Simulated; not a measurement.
# K2H8Al2, a composed functional: a self-consistent calculation at fixed positions

Program: an electronic-structure code (development build), plane waves with its own PAW datasets. The cell is strained, with displaced atoms. It was generated, and needn't be a real material.

## Input

Lengths are in Å, energies in eV and positions fractional. Keys for the starting density, mixing and convergence are left out.

```yaml
crystal:
  lattice:
    - [-0.178431, 5.426064, -0.016115]
    - [5.687288, -0.178431, -0.022585]
    - [2.780702, 2.642562, -6.648404]
  atoms:
    - { symbol: K, position: [0.369367, 0.130821, 0.753858] }
    - { symbol: K, position: [0.632469, 0.880742, 0.232745] }
    - { symbol: H, position: [0.898861, 0.795563, 0.920619] }
    - { symbol: H, position: [0.296867, 0.192256, 0.413846] }
    - { symbol: H, position: [0.675233, 0.2941, 0.910607] }
    - { symbol: H, position: [0.786008, 0.403554, 0.42167] }
    - { symbol: H, position: [0.100578, 0.198556, 0.084769] }
    - { symbol: H, position: [0.707631, 0.817772, 0.586499] }
    - { symbol: H, position: [0.305377, 0.712243, 0.083377] }
    - { symbol: H, position: [0.214254, 0.599514, 0.571199] }
    - { symbol: Al, position: [0.870812, 0.626422, 0.749033] }
    - { symbol: Al, position: [0.124757, 0.373143, 0.250136] }
kpoints:
  mp_grid: { grid: [4, 4, 3], shift: [0.5, 0.5, 0.0] }
magnetization:
  spin_polarized: false
scf:
  occupations: { method: gaussian, width: 0.0392 }
  lower_state_search: "off"
hamiltonian:
  pseudopotentials: { kind: paw }
  xc: { exchange: { slater: 0.53, b88: 0.47 }, correlation: pbesol }
basis:
  ecutwfc: 420
```

## Result

- Free energy: -4185.8755 eV per cell, -348.8230 eV per atom (its zero depends on the PAW datasets)
- Energy extrapolated to zero smearing: -4185.8755 eV per cell
- Valence electrons: 32
- k-points at the start of the run: 24
- Spin: not polarised

Electrons near each atom are the smooth valence density's integral over a sphere (radii in Å: K 1.40, H 0.66, Al 1.40). The spheres may overlap, only waves up to 11 Å⁻¹ are summed, and the values aren't ionic charges.

| Atom | Electrons |
|---|---|
| K 1 | 7.82 |
| K 2 | 7.82 |
| H 3 | 0.59 |
| H 4 | 0.59 |
| H 5 | 0.60 |
| H 6 | 0.58 |
| H 7 | 0.59 |
| H 8 | 0.59 |
| H 9 | 0.60 |
| H 10 | 0.57 |
| Al 11 | 1.84 |
| Al 12 | 1.85 |

Long-wave Fourier components of the smooth valence density, as its integral over the cell times exp(-iG·r), in electrons:

| h k l | d, Å | Re | Im |
|---|---|---|---|
| 0 0 1 | 6.629 | 0.94 | 0.01 |
| 0 1 1 | 5.235 | 7.79 | 0.12 |
| 0 1 0 | 5.204 | 6.92 | -0.35 |
| 1 0 1 | 5.026 | 6.52 | 0.19 |
| 1 0 0 | 5.004 | -6.54 | 0.05 |
| 1 -1 0 | 4.052 | 0.67 | -0.10 |
| 1 1 1 | 3.800 | -0.20 | 0.00 |
| 0 1 2 | 3.502 | -4.15 | -0.34 |
| 0 1 -1 | 3.474 | -4.55 | 0.62 |
| 1 -1 -1 | 3.459 | -12.6 | -0.02 |
| 1 -1 1 | 3.455 | 12.7 | 0.74 |
| 1 0 2 | 3.435 | 6.03 | 0.44 |
| 1 0 -1 | 3.414 | -5.78 | 0.48 |
| 0 0 2 | 3.314 | -9.02 | -0.88 |

This state isn't known to be the ground state.
